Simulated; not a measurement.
# Sn4Zn, BLYP: a self-consistent calculation at fixed positions

Program: an electronic-structure code (development build), plane waves with its own PAW datasets. The system is an isolated atom, molecule or cluster in a periodic box.

## Input

Lengths are in Å, energies in eV and positions fractional. Keys for the starting density, mixing and convergence are left out.

```yaml
crystal:
  lattice:
    - [11.739864, 0.0, 0.0]
    - [0.0, 11.658708, 0.0]
    - [0.0, 0.0, 11.902123]
  atoms:
    - { symbol: Sn, position: [0.647249139, 0.333642251, 0.577493215] }
    - { symbol: Sn, position: [0.490878037, 0.666357749, 0.673181196] }
    - { symbol: Sn, position: [0.668664173, 0.617363238, 0.326818804] }
    - { symbol: Sn, position: [0.331335827, 0.470787599, 0.398370369] }
    - { symbol: Zn, position: [0.534540152, 0.519922093, 0.495103532] }
kpoints:
  mp_grid: { grid: [1, 1, 1], shift: [0.0, 0.0, 0.0] }
magnetization:
  spin_polarized: false
scf:
  occupations: { method: methfessel_paxton, width: 0.0136 }
  lower_state_search: "off"
hamiltonian:
  pseudopotentials: { kind: paw }
  xc: blyp
basis:
  ecutwfc: 420
```

## Result

- Free energy: -27484.8742 eV per cell, -5496.9748 eV per atom (its zero depends on the PAW datasets)
- Energy extrapolated to zero smearing: -27484.8734 eV per cell
- Valence electrons: 68
- k-points at the start of the run: 1
- Spin: not polarised

Electrons near each atom are the smooth valence density's integral over a sphere (radii in Å: Sn 1.40, Zn 1.40). The spheres may overlap, only waves up to 11 Å⁻¹ are summed, and the values aren't ionic charges.

| Atom | Electrons |
|---|---|
| Sn 1 | 11.99 |
| Sn 2 | 11.98 |
| Sn 3 | 11.97 |
| Sn 4 | 11.99 |
| Zn 5 | 11.21 |

Long-wave Fourier components of the smooth valence density, as its integral over the cell times exp(-iG·r), in electrons:

| h k l | d, Å | Re | Im |
|---|---|---|---|
| 0 0 1 | 11.902 | -46.7 | -2.07 |
| 1 0 0 | 11.740 | -45.9 | 12.4 |
| 0 1 0 | 11.659 | -48.1 | 8.00 |
| 1 0 1 | 8.358 | 30.9 | -12.6 |
| 1 0 -1 | 8.358 | 32.6 | -2.09 |
| 0 1 1 | 8.329 | 36.1 | 8.59 |
| 0 1 -1 | 8.329 | 32.9 | -6.44 |
| 1 1 0 | 8.273 | 31.8 | -13.3 |
| 1 -1 0 | 8.273 | 32.4 | 4.32 |
| 1 1 1 | 6.793 | -21.7 | 14.8 |
| 1 1 -1 | 6.793 | -30.9 | -7.93 |
| 1 -1 1 | 6.793 | -23.3 | -12.4 |
| 1 -1 -1 | 6.793 | -18.9 | 12.8 |
| 0 0 2 | 5.951 | 7.47 | 2.19 |

This state isn't known to be the ground state.
